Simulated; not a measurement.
# B6Be4, PBE: a self-consistent calculation at fixed positions

Program: an electronic-structure code (development build), plane waves with its own PAW datasets. The cell is a known structure type with other elements put in, at an estimated volume. It was generated, and needn't be a real material.

## Input

Lengths are in Å, energies in eV and positions fractional. Keys for the starting density, mixing and convergence are left out.

```yaml
crystal:
  lattice:
    - [2.81273, 0.0, 0.0]
    - [1.406365, -8.418022, 0.0]
    - [0.0, 0.0, -2.745627]
  atoms:
    - { symbol: B, position: [0.0236, 0.9528, 0.75] }
    - { symbol: B, position: [0.9764, 0.0472, 0.25] }
    - { symbol: Be, position: [0.7037, 0.5926, 0.75] }
    - { symbol: Be, position: [0.2963, 0.4074, 0.25] }
    - { symbol: B, position: [0.8287, 0.3426, 0.75] }
    - { symbol: B, position: [0.1713, 0.6574, 0.25] }
    - { symbol: B, position: [0.1186, 0.7628, 0.75] }
    - { symbol: B, position: [0.8814, 0.2372, 0.25] }
    - { symbol: Be, position: [0.42766, 0.14468, 0.75] }
    - { symbol: Be, position: [0.57234, 0.85532, 0.25] }
kpoints:
  mp_grid: { grid: [6, 2, 7], shift: [0.0, 0.5, 0.0] }
magnetization:
  spin_polarized: false
scf:
  occupations: { method: gaussian, width: 0.0279 }
  lower_state_search: "off"
hamiltonian:
  pseudopotentials: { kind: paw }
  xc: pbe
basis:
  ecutwfc: 420
```

## Result

- Free energy: -1304.3499 eV per cell, -130.4350 eV per atom (its zero depends on the PAW datasets)
- Energy extrapolated to zero smearing: -1304.3499 eV per cell
- Valence electrons: 26
- k-points at the start of the run: 24
- Spin: not polarised

Electrons near each atom are the smooth valence density's integral over a sphere (radii in Å: B 1.15, Be 1.31). The spheres may overlap, only waves up to 11 Å⁻¹ are summed, and the values aren't ionic charges.

| Atom | Electrons |
|---|---|
| B 1 | 3.90 |
| B 2 | 3.90 |
| Be 3 | 2.67 |
| Be 4 | 2.67 |
| B 5 | 3.52 |
| B 6 | 3.52 |
| B 7 | 3.87 |
| B 8 | 3.87 |
| Be 9 | 2.66 |
| Be 10 | 2.66 |

Long-wave Fourier components of the smooth valence density, as its integral over the cell times exp(-iG·r), in electrons:

| h k l | d, Å | Re | Im |
|---|---|---|---|
| 0 1 0 | 8.418 | 1.88 | 0.00 |
| 0 2 0 | 4.209 | -1.93 | 0.00 |
| 0 3 0 | 2.806 | 2.94 | 0.00 |
| 1 0 0 | 2.774 | 4.79 | 0.00 |
| 1 1 0 | 2.774 | 4.80 | 0.00 |
| 0 1 1 | 2.610 | -0.99 | 0.00 |
| 0 1 -1 | 2.610 | 0.99 | 0.00 |
| 1 2 0 | 2.515 | -1.10 | 0.00 |
| 1 -1 0 | 2.515 | -1.11 | 0.00 |
| 0 2 1 | 2.300 | -2.08 | 0.00 |
| 0 2 -1 | 2.300 | 2.08 | 0.00 |
| 1 3 0 | 2.159 | 0.63 | 0.00 |
| 1 -2 0 | 2.159 | 0.63 | 0.00 |
| 0 4 0 | 2.104 | 0.68 | 0.00 |

This state isn't known to be the ground state.
